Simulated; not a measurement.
# PdCrS2, r2SCANh: a self-consistent calculation at fixed positions

Program: an electronic-structure code (development build), plane waves with its own PAW datasets. The cell is a known structure type with other elements put in, then strained and with its atoms displaced. It was generated, and needn't be a real material.

## Input

Lengths are in Å, energies in eV and positions fractional. Keys for the starting density, mixing and convergence are left out.

```yaml
crystal:
  lattice:
    - [1.797259, 2.995273, -0.099138]
    - [-1.690293, 2.933516, 0.016194]
    - [-1.962895, 0.858866, 7.331935]
  atoms:
    - { symbol: Pd, position: [0.835827, 0.323122, 0.50294], spin: 1.0 }
    - { symbol: Cr, position: [0.327259, 0.341033, 0.997295], spin: -3.0 }
    - { symbol: S, position: [0.942311, 0.129184, 0.813775] }
    - { symbol: S, position: [0.716356, 0.544879, 0.172998] }
kpoints:
  mp_grid: { grid: [4, 4, 2], shift: [0, 0, 0] }
magnetization:
  spin_polarized: true
scf:
  occupations: { method: cold, width: 0.0115 }
hamiltonian:
  pseudopotentials: { kind: paw }
  xc: r2scanh
basis:
  ecutwfc: 500
```

## Result

The hybrid ran on the mesh above. Its free energy and density were then corrected to a 6×6×3 mesh, by adding the change that an r2SCAN run showed between the two meshes.

- Free energy: -12181.1551 eV per cell, -3045.2888 eV per atom (its zero depends on the PAW datasets)
- Valence electrons: 44
- k-points at the start of the run: 20
- Spin: collinear
- Total spin moment of the cell: about -2.7 μB

Electrons near each atom are the smooth valence density's integral over a sphere (radii in Å: Pd 1.40, Cr 1.40, S 1.32). The spheres may overlap, only waves up to 11 Å⁻¹ are summed, and the values aren't ionic charges. The spin moments are the program's own, from other spheres that don't overlap.

| Atom | Electrons | Spin moment, μB |
|---|---|---|
| Pd 1 | 17.15 | 0.33 |
| Cr 2 | 13.52 | -2.67 |
| S 3 | 5.57 | 0.11 |
| S 4 | 5.53 | 0.10 |

Long-wave Fourier components of the smooth valence density, as its integral over the cell times exp(-iG·r), in electrons:

| h k l | d, Å | Re | Im |
|---|---|---|---|
| 0 0 1 | 7.274 | 0.72 | 0.71 |
| 0 0 2 | 3.637 | 19.3 | -0.51 |
| 1 0 -1 | 2.989 | -11.0 | -19.4 |
| 1 0 0 | 2.989 | 3.48 | 5.15 |
| 0 1 1 | 2.947 | 2.27 | 5.71 |
| 1 1 0 | 2.946 | 3.77 | -5.23 |
| 1 1 1 | 2.840 | -10.8 | 17.8 |
| 0 1 0 | 2.824 | -10.4 | -18.5 |
| 0 1 2 | 2.647 | -7.69 | -13.2 |
| 1 1 -1 | 2.632 | -8.22 | 13.0 |
| 1 0 -2 | 2.585 | -1.36 | -1.53 |
| 1 0 1 | 2.584 | -7.62 | -12.9 |
| 0 0 3 | 2.425 | -4.80 | 0.55 |
| 1 1 2 | 2.422 | -1.04 | 1.09 |

This state isn't known to be the ground state. A hybrid can settle in a wrong state on a partly filled d or f shell, so these values are doubtful.
